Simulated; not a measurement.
# Ba2P4, PBE: a self-consistent calculation at fixed positions

Program: an electronic-structure code (development build), plane waves with its own PAW datasets. The cell is a known structure type with other elements put in, at an estimated volume. It was generated, and needn't be a real material.

## Input

Lengths are in Å, energies in eV and positions fractional. Keys for the starting density, mixing and convergence are left out.

```yaml
crystal:
  lattice:
    - [0.0, 3.637575, 0.0]
    - [4.997256, -1.818787, 0.0]
    - [-0.82735, 1.818787, -7.415504]
  atoms:
    - { symbol: Ba, position: [0.8452, 0.3922, 0.7018] }
    - { symbol: Ba, position: [0.1548, 0.6078, 0.2982] }
    - { symbol: P, position: [0.1665, 0.2568, 0.9688] }
    - { symbol: P, position: [0.8785, 0.7432, 0.0312] }
    - { symbol: P, position: [0.5933, 0.8021, 0.6067] }
    - { symbol: P, position: [0.3979, 0.1979, 0.3933] }
kpoints:
  mp_grid: { grid: [5, 4, 3], shift: [0.0, 0.0, 0.5] }
magnetization:
  spin_polarized: false
scf:
  occupations: { method: methfessel_paxton, width: 0.1113 }
  lower_state_search: "off"
hamiltonian:
  pseudopotentials: { kind: paw }
  xc: pbe
basis:
  ecutwfc: 420
```

## Result

- Free energy: -14918.0600 eV per cell, -2486.3433 eV per atom (its zero depends on the PAW datasets)
- Energy extrapolated to zero smearing: -14918.0602 eV per cell
- Valence electrons: 40
- k-points at the start of the run: 31
- Spin: not polarised

Electrons near each atom are the smooth valence density's integral over a sphere (radii in Å: Ba 1.40, P 1.39). The spheres may overlap, only waves up to 11 Å⁻¹ are summed, and the values aren't ionic charges.

| Atom | Electrons |
|---|---|
| Ba 1 | 7.66 |
| Ba 2 | 7.66 |
| P 3 | 4.24 |
| P 4 | 4.24 |
| P 5 | 4.28 |
| P 6 | 4.28 |

Long-wave Fourier components of the smooth valence density, as its integral over the cell times exp(-iG·r), in electrons:

| h k l | d, Å | Re | Im |
|---|---|---|---|
| 0 0 1 | 7.415 | -3.24 | 0.00 |
| 0 1 0 | 4.966 | -8.19 | 0.00 |
| 0 1 -1 | 4.356 | -3.60 | 0.00 |
| 0 1 1 | 3.930 | 4.73 | 0.00 |
| 0 0 2 | 3.708 | -2.02 | 0.00 |
| 1 0 0 | 3.357 | 3.74 | -0.48 |
| 1 -1 1 | 3.357 | 3.73 | -0.48 |
| 1 0 1 | 3.301 | -3.39 | -0.41 |
| 1 -1 0 | 3.301 | -3.38 | -0.41 |
| 0 1 -2 | 3.143 | 2.42 | 0.00 |
| 1 0 -1 | 2.862 | 8.31 | -0.09 |
| 1 -1 2 | 2.862 | 8.34 | -0.10 |
| 0 1 2 | 2.825 | 5.59 | 0.00 |
| 1 0 2 | 2.761 | 3.45 | -0.33 |

This state isn't known to be the ground state.
